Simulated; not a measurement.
# Hg3Mn3, a composed functional: a self-consistent calculation at fixed positions

Program: an electronic-structure code (development build), plane waves with its own PAW datasets. The cell is a slab in vacuum. It was generated, and needn't be a real material.

## Input

Lengths are in Å, energies in eV and positions fractional. Keys for the starting density, mixing and convergence are left out.

```yaml
crystal:
  lattice:
    - [3.279859, 0.0, 0.0]
    - [-0.007759, 3.249765, 0.0]
    - [0.0, 0.0, 22.202708]
  atoms:
    - { symbol: Hg, position: [0.034426, 0.989774, 0.118695], spin: 0.0 }
    - { symbol: Hg, position: [0.032432, 0.016906, 0.25248], spin: 0.0 }
    - { symbol: Hg, position: [0.02106, 0.968163, 0.398434], spin: 0.0 }
    - { symbol: Mn, position: [0.487808, 0.48985, 0.037321], spin: 4.5 }
    - { symbol: Mn, position: [0.486187, 0.489541, 0.182159], spin: -4.5 }
    - { symbol: Mn, position: [0.48574, 0.500643, 0.328487], spin: 4.5 }
kpoints:
  mp_grid: { grid: [6, 6, 1], shift: [0.5, 0.0, 0.0] }
magnetization:
  spin_polarized: true
scf:
  occupations: { method: gaussian, width: 0.0495 }
hamiltonian:
  pseudopotentials: { kind: paw }
  xc:
    exchange: { pbe: { weight: 1.0, kappa: 0.881, mu: 0.2187 } }
    correlation: lda
basis:
  ecutwfc: 420
```

## Result

- Free energy: -53500.8517 eV per cell, -8916.8086 eV per atom (its zero depends on the PAW datasets)
- Energy extrapolated to zero smearing: -53500.8464 eV per cell
- Valence electrons: 105
- k-points at the start of the run: 18
- Spin: collinear
- Total spin moment of the cell: about 4.4 μB

Electrons near each atom are the smooth valence density's integral over a sphere (radii in Å: Hg 1.40, Mn 1.40). The spheres may overlap, only waves up to 11 Å⁻¹ are summed, and the values aren't ionic charges. The spin moments are the program's own, from other spheres that don't overlap.

| Atom | Electrons | Spin moment, μB |
|---|---|---|
| Hg 1 | 18.84 | -0.02 |
| Hg 2 | 18.83 | -0.01 |
| Hg 3 | 18.65 | 0.00 |
| Mn 4 | 13.84 | 4.13 |
| Mn 5 | 14.37 | -3.46 |
| Mn 6 | 14.19 | 3.60 |

Long-wave Fourier components of the smooth valence density, as its integral over the cell times exp(-iG·r), in electrons:

| h k l | d, Å | Re | Im |
|---|---|---|---|
| 0 0 1 | 22.203 | 11.9 | -75.1 |
| 0 0 2 | 11.101 | -16.7 | -5.56 |
| 0 0 3 | 7.401 | 6.82 | -17.1 |
| 0 0 4 | 5.551 | -13.3 | -3.98 |
| 0 0 5 | 4.441 | 8.94 | -1.42 |
| 0 0 6 | 3.700 | -6.16 | -9.54 |
| 1 0 0 | 3.280 | 6.92 | -10.2 |
| 0 1 0 | 3.250 | 7.08 | 0.73 |
| 1 0 1 | 3.245 | -18.6 | -9.15 |
| 1 0 -1 | 3.245 | -3.36 | 6.38 |
| 0 1 1 | 3.216 | -10.6 | -10.4 |
| 0 1 -1 | 3.216 | -10.6 | 5.47 |
| 0 0 7 | 3.172 | 5.15 | 5.51 |
| 1 0 2 | 3.145 | -5.84 | 6.37 |

This state isn't known to be the ground state.
